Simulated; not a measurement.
# Ho2Cs2Se6Zn2, r2SCAN: a self-consistent calculation at fixed positions

Program: an electronic-structure code (development build), plane waves with its own PAW datasets. The cell is a slab in vacuum. It was generated, and needn't be a real material.

## Input

Lengths are in Å, energies in eV and positions fractional. Keys for the starting density, mixing and convergence are left out.

```yaml
crystal:
  lattice:
    - [8.398308, 0.0, 0.0]
    - [1.10778, 4.132128, 0.0]
    - [0.0, 0.0, 25.81407286]
  atoms:
    - { symbol: Ho, position: [0.997804, 0.952765, 0.55622044] }
    - { symbol: Ho, position: [0.973443, 0.016871, 0.34195002] }
    - { symbol: Cs, position: [0.459798, 0.270925, 0.45049104] }
    - { symbol: Cs, position: [0.505462, 0.696191, 0.66795801] }
    - { symbol: Se, position: [0.784883, 0.560195, 0.53778776] }
    - { symbol: Se, position: [0.239916, 0.366634, 0.32927776] }
    - { symbol: Se, position: [0.219776, 0.355486, 0.5936636] }
    - { symbol: Se, position: [0.771865, 0.567284, 0.37168906] }
    - { symbol: Se, position: [0.082989, 0.981138, 0.44994485] }
    - { symbol: Se, position: [0.893929, 0.004455, 0.67043875] }
    - { symbol: Zn, position: [0.926168, 0.550482, 0.45144876] }
    - { symbol: Zn, position: [0.060772, 0.442813, 0.67072224] }
kpoints:
  mp_grid: { grid: [3, 4, 1], shift: [0.0, 0.5, 0.0] }
magnetization:
  spin_polarized: false
scf:
  occupations: { method: fermi_dirac }
  lower_state_search: "off"
hamiltonian:
  pseudopotentials: { kind: paw }
  xc: r2scan
efield:
  axis: 3
  dipole_correction: true
basis:
  ecutwfc: 500
```

## Result

- Free energy: -73563.0006 eV per cell, -6130.2500 eV per atom (its zero depends on the PAW datasets)
- Energy extrapolated to zero smearing: -73562.6081 eV per cell
- Valence electrons: 180
- k-points at the start of the run: 6
- Spin: not polarised

Electrons near each atom are the smooth valence density's integral over a sphere (radii in Å: Ho 1.40, Cs 1.40, Se 1.40, Zn 1.40). The spheres may overlap, only waves up to 11 Å⁻¹ are summed, and the values aren't ionic charges.

| Atom | Electrons |
|---|---|
| Ho 1 | 18.84 |
| Ho 2 | 18.80 |
| Cs 3 | 6.69 |
| Cs 4 | 6.69 |
| Se 5 | 15.14 |
| Se 6 | 14.86 |
| Se 7 | 15.11 |
| Se 8 | 15.15 |
| Se 9 | 15.17 |
| Se 10 | 15.03 |
| Zn 11 | 11.32 |
| Zn 12 | 11.17 |

Long-wave Fourier components of the smooth valence density, as its integral over the cell times exp(-iG·r), in electrons:

| h k l | d, Å | Re | Im |
|---|---|---|---|
| 0 0 1 | 25.814 | -131 | -2.27 |
| 0 0 2 | 12.907 | 28.0 | 3.16 |
| 0 0 3 | 8.605 | 41.6 | 0.40 |
| 1 0 0 | 8.112 | 78.5 | 4.27 |
| 1 0 1 | 7.739 | -59.5 | -6.23 |
| 1 0 -1 | 7.739 | -56.4 | -5.01 |
| 1 0 2 | 6.868 | 10.2 | 7.87 |
| 1 0 -2 | 6.868 | 19.5 | 7.24 |
| 0 0 4 | 6.454 | -35.6 | -9.22 |
| 1 0 3 | 5.902 | 27.4 | -4.84 |
| 1 0 -3 | 5.902 | 1.81 | -9.03 |
| 0 0 5 | 5.163 | -10.4 | 17.3 |
| 1 0 4 | 5.050 | -20.5 | -2.04 |
| 1 0 -4 | 5.050 | -3.14 | 11.3 |

This state isn't known to be the ground state.
